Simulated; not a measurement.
# CsCdO9, PBE with spin-orbit coupling: a self-consistent calculation at fixed positions

Program: an electronic-structure code (development build), plane waves with its own PAW datasets. The cell is a known structure type with other elements put in, then strained and with its atoms displaced. It was generated, and needn't be a real material.

## Input

Lengths are in Å, energies in eV and positions fractional. Keys for the starting density, mixing and convergence are left out.

```yaml
crystal:
  lattice:
    - [5.273015, 0.020196, 0.006833]
    - [0.020196, 5.136874, -0.065277]
    - [0.006833, -0.065277, 5.242584]
  atoms:
    - { symbol: Cs, position: [0.003538, 0.006685, 0.023511] }
    - { symbol: Cd, position: [0.498535, 0.485772, 0.499044] }
    - { symbol: O, position: [0.011422, 0.498613, 0.483545] }
    - { symbol: O, position: [0.469493, 0.007132, 0.502545] }
    - { symbol: O, position: [0.49811, 0.532235, 0.000339] }
    - { symbol: O, position: [0.008242, 0.253528, 0.516638] }
    - { symbol: O, position: [0.007938, 0.753198, 0.489539] }
    - { symbol: O, position: [0.508372, 0.031452, 0.23387] }
    - { symbol: O, position: [0.516245, 0.006466, 0.763161] }
    - { symbol: O, position: [0.213515, 0.466698, 0.015311] }
    - { symbol: O, position: [0.756729, 0.488826, 0.028575] }
kpoints:
  mp_grid: { grid: [4, 4, 4], shift: [0.5, 0.5, 0.5] }
magnetization:
  noncollinear: true
  spin_orbit: true
scf:
  occupations: { method: fermi_dirac, width: 0.0996 }
hamiltonian:
  pseudopotentials: { kind: paw_fr }
  xc: pbe
basis:
  ecutwfc: 420
```

## Result

- Free energy: -19007.6768 eV per cell, -1727.9706 eV per atom (its zero depends on the PAW datasets)
- Energy extrapolated to zero smearing: -19007.4468 eV per cell
- Valence electrons: 83
- k-points at the start of the run: 32
- Spin: spinor wavefunctions, with every site's spin moment under 0.01 μB

Electrons near each atom are the smooth valence density's integral over a sphere (radii in Å: Cs 1.40, Cd 1.40, O 0.95). The spheres may overlap, only waves up to 11 Å⁻¹ are summed, and the values aren't ionic charges.

| Atom | Electrons |
|---|---|
| Cs 1 | 6.77 |
| Cd 2 | 18.33 |
| O 3 | 6.21 |
| O 4 | 5.82 |
| O 5 | 5.69 |
| O 6 | 5.80 |
| O 7 | 5.72 |
| O 8 | 5.54 |
| O 9 | 5.59 |
| O 10 | 5.44 |
| O 11 | 5.61 |

Long-wave Fourier components of the smooth valence density, as its integral over the cell times exp(-iG·r), in electrons:

| h k l | d, Å | Re | Im |
|---|---|---|---|
| 1 0 0 | 5.273 | -14.7 | -1.40 |
| 0 0 1 | 5.241 | -15.1 | -2.77 |
| 0 1 0 | 5.136 | -15.9 | -3.72 |
| 1 0 1 | 3.722 | 5.61 | 0.80 |
| 0 1 -1 | 3.715 | 6.07 | -0.54 |
| 1 0 -1 | 3.712 | 5.29 | 2.99 |
| 1 1 0 | 3.693 | 3.16 | 1.29 |
| 1 -1 0 | 3.665 | 4.34 | -1.12 |
| 0 1 1 | 3.623 | 5.62 | 2.39 |
| 1 1 -1 | 3.042 | -1.27 | -2.07 |
| 1 -1 1 | 3.032 | -1.43 | 2.90 |
| 1 1 1 | 2.996 | 0.29 | -2.17 |
| 1 -1 -1 | 2.976 | 2.38 | 2.85 |
| 2 0 0 | 2.636 | 33.2 | -2.19 |

A later search on this cell and these settings reached a state 34 meV per atom lower, so the state above isn't the ground state.
